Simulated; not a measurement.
# Sr2Cu3Cl2O4, PBE +U: a self-consistent calculation at fixed positions

Program: an electronic-structure code (development build), plane waves with its own PAW datasets. The cell matches entry 2002173 of the Crystallography Open Database, at 0.976 times its volume per atom.

## Input

Lengths are in Å, energies in eV and positions fractional. Keys for the starting density, mixing and convergence are left out.

```yaml
crystal:
  lattice:
    - [-2.70932237, 2.70932237, 6.24552874]
    - [2.70932237, -2.70932237, 6.24552874]
    - [2.70932237, 2.70932237, -6.24552874]
  atoms:
    - { symbol: Sr, position: [0.362, 0.362, 0.0] }
    - { symbol: Sr, position: [0.638, 0.638, 0.0] }
    - { symbol: Cu, position: [0.5, 0.0, 0.5], spin: 1.0 }
    - { symbol: Cu, position: [0.0, 0.5, 0.5], spin: 1.0 }
    - { symbol: Cu, position: [0.0, 0.0, 0.0], spin: 1.0 }
    - { symbol: Cl, position: [0.75, 0.25, 0.5] }
    - { symbol: Cl, position: [0.25, 0.75, 0.5] }
    - { symbol: O, position: [0.25, 0.25, 0.5] }
    - { symbol: O, position: [0.25, 0.75, 0.0] }
    - { symbol: O, position: [0.75, 0.75, 0.5] }
    - { symbol: O, position: [0.75, 0.25, 0.0] }
kpoints:
  mp_grid: { grid: [4, 4, 5], shift: [0.0, 0.0, 0.5] }
magnetization:
  spin_polarized: true
scf:
  occupations: { method: cold, width: 0.0501 }
hamiltonian:
  pseudopotentials: { kind: paw }
  xc: pbe
  hubbard:
    projectors: all-electron-ortho-atomic
    sites: [{ species: Cu, l: d, u_eff: 1.52 }]
basis:
  ecutwfc: 420
```

## Result

- Free energy: -31398.3460 eV per cell, -2854.3951 eV per atom (its zero depends on the PAW datasets)
- Energy extrapolated to zero smearing: -31398.3463 eV per cell
- Valence electrons: 115
- k-points at the start of the run: 42 (the crystal's symmetry wasn't imposed)
- Spin: collinear
- Total spin moment of the cell: about 0.9 μB

Electrons near each atom are the smooth valence density's integral over a sphere (radii in Å: Sr 1.40, Cu 1.40, Cl 1.28, O 0.95). The spheres may overlap, only waves up to 11 Å⁻¹ are summed, and the values aren't ionic charges. The spin moments are the program's own, from other spheres that don't overlap.

| Atom | Electrons | Spin moment, μB |
|---|---|---|
| Sr 1 | 8.09 | 0.01 |
| Sr 2 | 8.09 | 0.01 |
| Cu 3 | 19.32 | -0.39 |
| Cu 4 | 19.32 | 0.39 |
| Cu 5 | 19.33 | 0.56 |
| Cl 6 | 6.25 | 0.00 |
| Cl 7 | 6.25 | 0.00 |
| O 8 | 5.71 | 0.08 |
| O 9 | 5.71 | 0.08 |
| O 10 | 5.71 | 0.08 |
| O 11 | 5.71 | 0.08 |

Long-wave Fourier components of the smooth valence density, as its integral over the cell times exp(-iG·r), in electrons:

| h k l | d, Å | Re | Im |
|---|---|---|---|
| 1 1 -1 | 6.245 | 61.0 | 0.00 |
| 0 1 0 | 4.971 | 7.67 | 0.00 |
| 0 1 -1 | 4.971 | 7.67 | 0.00 |
| 1 0 0 | 4.971 | 7.67 | 0.00 |
| 1 0 -1 | 4.971 | 7.67 | 0.00 |
| 0 0 1 | 3.832 | -13.4 | 0.00 |
| 1 -1 0 | 3.832 | -13.4 | 0.00 |
| 1 2 -2 | 3.302 | 23.9 | 0.00 |
| 1 2 -1 | 3.302 | 23.9 | 0.00 |
| 2 1 -2 | 3.302 | 23.9 | 0.00 |
| 2 1 -1 | 3.302 | 23.9 | 0.00 |
| 0 2 -1 | 3.266 | -8.65 | 0.00 |
| 1 1 0 | 3.266 | -8.65 | 0.00 |
| 1 1 -2 | 3.266 | -8.65 | 0.00 |

This state isn't known to be the ground state.
